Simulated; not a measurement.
# KAg2FSe4, a composed functional: a self-consistent calculation at fixed positions

Program: an electronic-structure code (development build), plane waves with its own PAW datasets. The cell is a known structure type with other elements put in, then strained and with its atoms displaced. It was generated, and needn't be a real material.

## Input

Lengths are in Å, energies in eV and positions fractional. Keys for the starting density, mixing and convergence are left out.

```yaml
crystal:
  lattice:
    - [-3.298398, 3.361307, 4.200743]
    - [3.409099, -3.535411, 4.432479]
    - [3.34155, 3.578563, -4.342406]
  atoms:
    - { symbol: K, position: [0.511532, 0.521508, 0.019347] }
    - { symbol: Ag, position: [0.779707, 0.26246, 0.505306] }
    - { symbol: Ag, position: [0.260222, 0.756132, 0.492323] }
    - { symbol: F, position: [0.987688, 0.03464, 0.008593] }
    - { symbol: Se, position: [0.334462, 0.327643, 0.391698] }
    - { symbol: Se, position: [0.695208, 0.06422, 0.992005] }
    - { symbol: Se, position: [0.973811, 0.951984, 0.630493] }
    - { symbol: Se, position: [0.025644, 0.673576, 0.967028] }
kpoints:
  mp_grid: { grid: [4, 4, 4], shift: [0.5, 0.0, 0.0] }
magnetization:
  spin_polarized: false
scf:
  occupations: { method: gaussian, width: 0.023 }
  lower_state_search: "off"
hamiltonian:
  pseudopotentials: { kind: paw }
  xc:
    exchange: { pbe: { weight: 1.0, kappa: 0.629, mu: 0.1846 } }
    correlation: { pbe: { weight: 1.0, beta: 0.0399 } }
basis:
  ecutwfc: 420
```

## Result

- Free energy: -39308.8792 eV per cell, -4913.6099 eV per atom (its zero depends on the PAW datasets)
- Energy extrapolated to zero smearing: -39308.8780 eV per cell
- Valence electrons: 118
- k-points at the start of the run: 32
- Spin: not polarised

Electrons near each atom are the smooth valence density's integral over a sphere (radii in Å: K 1.40, Ag 1.40, F 0.96, Se 1.40). The spheres may overlap, only waves up to 11 Å⁻¹ are summed, and the values aren't ionic charges.

| Atom | Electrons |
|---|---|
| K 1 | 7.84 |
| Ag 2 | 17.97 |
| Ag 3 | 17.95 |
| F 4 | 6.70 |
| Se 5 | 14.78 |
| Se 6 | 15.09 |
| Se 7 | 14.83 |
| Se 8 | 14.80 |

Long-wave Fourier components of the smooth valence density, as its integral over the cell times exp(-iG·r), in electrons:

| h k l | d, Å | Re | Im |
|---|---|---|---|
| 0 1 -1 | 5.516 | 13.9 | -0.65 |
| 0 1 0 | 5.385 | 11.5 | -1.60 |
| 1 0 0 | 5.300 | 16.9 | 1.84 |
| 1 0 -1 | 5.248 | 12.7 | 2.13 |
| 0 0 1 | 4.869 | -12.0 | 3.47 |
| 1 -1 0 | 4.804 | -9.36 | 0.96 |
| 1 1 -1 | 4.313 | -23.0 | 5.18 |
| 1 -1 1 | 3.468 | 8.86 | -0.50 |
| 1 -1 -1 | 3.374 | 3.88 | 2.49 |
| 0 2 -1 | 3.287 | 33.4 | -45.3 |
| 1 1 -2 | 3.244 | 42.1 | 34.9 |
| 1 1 0 | 3.213 | 37.6 | 30.0 |
| 2 0 -1 | 3.137 | 29.6 | -39.1 |
| 0 1 -2 | 2.941 | -3.74 | 17.3 |

This state isn't known to be the ground state.
